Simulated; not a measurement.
# NbN, a composed functional: a self-consistent calculation at fixed positions

Program: an electronic-structure code (development build), plane waves with its own PAW datasets. The cell matches entry 1539407 of the Crystallography Open Database, at 0.963 times its volume per atom.

## Input

Lengths are in Å, energies in eV and positions fractional. Keys for the starting density, mixing and convergence are left out.

```yaml
crystal:
  lattice:
    - [0.0, 2.16344976, 2.16344976]
    - [2.16344976, 0.0, 2.16344976]
    - [2.16344976, 2.16344976, 0.0]
  atoms:
    - { symbol: Nb, position: [0.5, 0.5, 0.5] }
    - { symbol: "N", position: [0.0, 0.0, 0.0] }
kpoints:
  mp_grid: { grid: [7, 7, 7], shift: [0.0, 0.0, 0.0] }
magnetization:
  spin_polarized: false
scf:
  occupations: { method: fermi_dirac }
  lower_state_search: "off"
hamiltonian:
  pseudopotentials: { kind: paw }
  xc: { exchange: rpw86, correlation: lda }
basis:
  ecutwfc: 420
```

## Result

- Free energy: -5033.9989 eV per cell, -2516.9995 eV per atom (its zero depends on the PAW datasets)
- Energy extrapolated to zero smearing: -5033.9843 eV per cell
- Valence electrons: 18
- k-points at the start of the run: 20
- Spin: not polarised

Electrons near each atom are the smooth valence density's integral over a sphere (radii in Å: Nb 1.40, N 1.02). The spheres may overlap, only waves up to 11 Å⁻¹ are summed, and the values aren't ionic charges.

| Atom | Electrons |
|---|---|
| Nb 1 | 11.92 |
| N 2 | 5.26 |

Long-wave Fourier components of the smooth valence density, as its integral over the cell times exp(-iG·r), in electrons:

| h k l | d, Å | Re | Im |
|---|---|---|---|
| 0 0 1 | 2.498 | -2.48 | 0.00 |
| 0 1 0 | 2.498 | -2.48 | 0.00 |
| 1 0 0 | 2.498 | -2.48 | 0.00 |
| 1 1 1 | 2.498 | -2.48 | 0.00 |
| 0 1 1 | 2.163 | 6.80 | 0.00 |
| 1 0 1 | 2.163 | 6.80 | 0.00 |
| 1 1 0 | 2.163 | 6.80 | 0.00 |
| 0 1 -1 | 1.530 | 3.09 | 0.00 |
| 1 0 -1 | 1.530 | 3.09 | 0.00 |
| 1 1 2 | 1.530 | 3.09 | 0.00 |
| 1 -1 0 | 1.530 | 3.09 | 0.00 |
| 1 2 1 | 1.530 | 3.09 | 0.00 |
| 2 1 1 | 1.530 | 3.09 | 0.00 |
| 0 1 2 | 1.305 | -0.34 | 0.00 |

This state isn't known to be the ground state.
